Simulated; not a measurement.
# Zn2Cr4S8, BLYP +U: a self-consistent calculation at fixed positions

Program: an electronic-structure code (development build), plane waves with its own PAW datasets. The cell is a slab in vacuum. It was generated, and needn't be a real material.

## Input

Lengths are in Å, energies in eV and positions fractional. Keys for the starting density, mixing and convergence are left out.

```yaml
crystal:
  lattice:
    - [7.212484, 0.0, 0.0]
    - [3.656346, 6.406676, 0.0]
    - [0.0, 0.0, 21.91079882]
  atoms:
    - { symbol: Zn, position: [0.423292, 0.492932, 0.61206344] }
    - { symbol: Zn, position: [0.081507, 0.155693, 0.54667496] }
    - { symbol: Cr, position: [0.597112, 0.623067, 0.45208571], spin: 3.0 }
    - { symbol: Cr, position: [0.74707, 0.825897, 0.58099907], spin: 3.0 }
    - { symbol: Cr, position: [0.596725, 0.123218, 0.44887033], spin: 3.0 }
    - { symbol: Cr, position: [0.098251, 0.631347, 0.45022901], spin: 3.0 }
    - { symbol: S, position: [0.279426, 0.290452, 0.39024157] }
    - { symbol: S, position: [0.769139, 0.776525, 0.39433136] }
    - { symbol: S, position: [0.27719, 0.751063, 0.38793656] }
    - { symbol: S, position: [0.448197, 0.9605, 0.5129162] }
    - { symbol: S, position: [0.427076, 0.472582, 0.50704927] }
    - { symbol: S, position: [0.912512, 0.960653, 0.51291926] }
    - { symbol: S, position: [0.735363, 0.288231, 0.38849273] }
    - { symbol: S, position: [0.91104, 0.494041, 0.5129797] }
kpoints:
  mp_grid: { grid: [3, 3, 1], shift: [0.0, 0.5, 0.0] }
magnetization:
  spin_polarized: true
scf:
  occupations: { method: fermi_dirac }
  lower_state_search: "off"
hamiltonian:
  pseudopotentials: { kind: paw }
  xc: blyp
  hubbard:
    projectors: all-electron-ortho-atomic
    sites: [{ species: Cr, l: d, u_eff: 2.21 }]
efield:
  axis: 3
  dipole_correction: true
  amplitude: 0.099
basis:
  ecutwfc: 420
```

## Result

- Free energy: -27446.8641 eV per cell, -1960.4903 eV per atom (its zero depends on the PAW datasets)
- Energy extrapolated to zero smearing: -27446.7580 eV per cell
- Valence electrons: 128
- k-points at the start of the run: 5
- Spin: collinear
- Total spin moment of the cell: about 10.2 μB

Electrons near each atom are the smooth valence density's integral over a sphere (radii in Å: Zn 1.40, Cr 1.40, S 1.32). The spheres may overlap, only waves up to 11 Å⁻¹ are summed, and the values aren't ionic charges. The spin moments are the program's own, from other spheres that don't overlap.

| Atom | Electrons | Spin moment, μB |
|---|---|---|
| Zn 1 | 10.98 | -0.07 |
| Zn 2 | 11.16 | 0.01 |
| Cr 3 | 13.28 | 2.82 |
| Cr 4 | 12.97 | 3.59 |
| Cr 5 | 13.34 | 2.73 |
| Cr 6 | 13.30 | 2.76 |
| S 7 | 5.08 | -0.57 |
| S 8 | 5.30 | -0.19 |
| S 9 | 5.13 | -0.51 |
| S 10 | 5.39 | -0.16 |
| S 11 | 5.46 | -0.16 |
| S 12 | 5.39 | -0.15 |
| S 13 | 5.10 | -0.54 |
| S 14 | 5.42 | -0.11 |

Long-wave Fourier components of the smooth valence density, as its integral over the cell times exp(-iG·r), in electrons:

| h k l | d, Å | Re | Im |
|---|---|---|---|
| 0 0 1 | 21.911 | -114 | -8.38 |
| 0 0 2 | 10.955 | 77.9 | 13.4 |
| 0 0 3 | 7.304 | -35.3 | -14.0 |
| 0 1 0 | 6.407 | -9.50 | 12.5 |
| 1 1 0 | 6.306 | -2.74 | 15.5 |
| 1 0 0 | 6.264 | -13.1 | 10.7 |
| 0 1 1 | 6.149 | 7.18 | -10.1 |
| 0 1 -1 | 6.149 | 6.94 | -12.1 |
| 1 1 1 | 6.060 | 5.84 | -12.0 |
| 1 1 -1 | 6.060 | 1.71 | -13.6 |
| 1 0 1 | 6.023 | 10.9 | -9.65 |
| 1 0 -1 | 6.023 | 9.54 | -10.8 |
| 0 1 2 | 5.530 | -2.24 | 3.54 |
| 0 1 -2 | 5.530 | -0.23 | 11.1 |

This state isn't known to be the ground state.
